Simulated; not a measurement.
# GaF4GeLi, PBE: a self-consistent calculation at fixed positions

Program: an electronic-structure code (development build), plane waves with its own PAW datasets. The cell is a known structure type with other elements put in, then strained and with its atoms displaced. It was generated, and needn't be a real material.

## Input

Lengths are in Å, energies in eV and positions fractional. Keys for the starting density, mixing and convergence are left out.

```yaml
crystal:
  lattice:
    - [-0.015769, 4.702457, 0.065735]
    - [4.81012, -0.015769, 0.011841]
    - [2.388099, 2.292957, -3.624285]
  atoms:
    - { symbol: Ga, position: [0.751561, 0.249869, 0.511617] }
    - { symbol: F, position: [0.433379, 0.305627, 0.731163] }
    - { symbol: F, position: [0.682375, 0.156641, 0.276593] }
    - { symbol: F, position: [0.859501, 0.991602, 0.712829] }
    - { symbol: F, position: [0.041354, 0.569475, 0.290396] }
    - { symbol: Ge, position: [0.003718, 0.000236, 0.012723] }
    - { symbol: Li, position: [0.489458, 0.517671, 0.015528] }
kpoints:
  mp_grid: { grid: [5, 5, 5], shift: [0.0, 0.0, 0.5] }
magnetization:
  spin_polarized: false
scf:
  occupations: { method: fermi_dirac }
  lower_state_search: "off"
hamiltonian:
  pseudopotentials: { kind: paw }
  xc: pbe
basis:
  ecutwfc: 420
```

## Result

- Free energy: -11503.0479 eV per cell, -1643.2926 eV per atom (its zero depends on the PAW datasets)
- Energy extrapolated to zero smearing: -11503.0204 eV per cell
- Valence electrons: 58
- k-points at the start of the run: 63
- Spin: not polarised

Electrons near each atom are the smooth valence density's integral over a sphere (radii in Å: Ga 1.40, F 0.96, Ge 1.40, Li 1.40). The spheres may overlap, only waves up to 11 Å⁻¹ are summed, and the values aren't ionic charges.

| Atom | Electrons |
|---|---|
| Ga 1 | 19.21 |
| F 2 | 7.05 |
| F 3 | 6.98 |
| F 4 | 7.16 |
| F 5 | 7.01 |
| Ge 6 | 13.74 |
| Li 7 | 2.88 |

Long-wave Fourier components of the smooth valence density, as its integral over the cell times exp(-iG·r), in electrons:

| h k l | d, Å | Re | Im |
|---|---|---|---|
| 0 1 0 | 4.030 | 10.8 | -17.8 |
| 0 1 1 | 4.011 | 12.2 | 16.3 |
| 1 0 0 | 4.007 | 10.7 | 15.9 |
| 1 0 1 | 3.907 | 8.55 | -17.3 |
| 0 0 1 | 3.662 | -1.84 | -0.30 |
| 1 -1 0 | 3.373 | -0.82 | 0.23 |
| 1 1 1 | 3.351 | 0.60 | 0.13 |
| 1 -1 -1 | 2.502 | 19.3 | -14.8 |
| 1 1 0 | 2.501 | 19.9 | 15.6 |
| 1 -1 1 | 2.461 | 19.0 | 14.0 |
| 1 1 2 | 2.444 | 16.5 | -20.0 |
| 0 2 1 | 2.405 | 5.40 | -0.76 |
| 2 0 1 | 2.350 | 3.40 | -0.69 |
| 1 0 -1 | 2.192 | 4.51 | -4.63 |

This state isn't known to be the ground state.
